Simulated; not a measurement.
# Cd2C3, a composed functional: a self-consistent calculation at fixed positions

Program: an electronic-structure code (development build), plane waves with its own PAW datasets. The cell is a known structure type with other elements put in, then strained and with its atoms displaced. It was generated, and needn't be a real material.

## Input

Lengths are in Å, energies in eV and positions fractional. Keys for the starting density, mixing and convergence are left out.

```yaml
crystal:
  lattice:
    - [2.683841, 2.589167, -0.003066]
    - [2.672154, -2.577155, -0.022995]
    - [-1.334345, -0.023545, -5.358807]
  atoms:
    - { symbol: Cd, position: [0.774194, 0.793904, 0.178128] }
    - { symbol: Cd, position: [0.192319, 0.195736, 0.792415] }
    - { symbol: C, position: [0.281333, 0.309145, 0.260505] }
    - { symbol: C, position: [0.678185, 0.70507, 0.744304] }
    - { symbol: C, position: [0.490508, 0.527341, 0.474868] }
kpoints:
  mp_grid: { grid: [5, 5, 4], shift: [0.0, 0.0, 0.0] }
magnetization:
  spin_polarized: false
scf:
  occupations: { method: tetrahedron }
  lower_state_search: "off"
hamiltonian:
  pseudopotentials: { kind: paw }
  xc: { exchange: { rpbe: 0.5, b88: 0.5 }, correlation: pbesol }
basis:
  ecutwfc: 420
```

## Result

- Free energy: -17306.1068 eV per cell, -3461.2214 eV per atom (its zero depends on the PAW datasets)
- Valence electrons: 52
- k-points at the start of the run: 51
- Spin: not polarised

Electrons near each atom are the smooth valence density's integral over a sphere (radii in Å: Cd 1.40, C 1.06). The spheres may overlap, only waves up to 11 Å⁻¹ are summed, and the values aren't ionic charges.

| Atom | Electrons |
|---|---|
| Cd 1 | 18.62 |
| Cd 2 | 18.59 |
| C 3 | 3.82 |
| C 4 | 3.65 |
| C 5 | 3.96 |

Long-wave Fourier components of the smooth valence density, as its integral over the cell times exp(-iG·r), in electrons:

| h k l | d, Å | Re | Im |
|---|---|---|---|
| 0 0 1 | 5.365 | 8.52 | 0.65 |
| 1 0 0 | 3.671 | 3.18 | 0.40 |
| 0 1 0 | 3.662 | 4.71 | 0.82 |
| 1 0 -1 | 3.307 | -15.9 | 0.15 |
| 0 1 -1 | 3.281 | -15.0 | 0.37 |
| 0 1 1 | 2.820 | 23.5 | 3.46 |
| 1 0 1 | 2.812 | 23.0 | 5.04 |
| 0 0 2 | 2.683 | -20.7 | -2.65 |
| 1 1 0 | 2.602 | -21.6 | -3.25 |
| 1 1 -1 | 2.595 | -23.2 | -0.66 |
| 1 -1 0 | 2.583 | 29.5 | 2.81 |
| 1 0 -2 | 2.369 | -19.2 | 2.03 |
| 0 1 -2 | 2.352 | -19.4 | 3.64 |
| 1 -1 -1 | 2.334 | 5.00 | -0.23 |

This state isn't known to be the ground state.
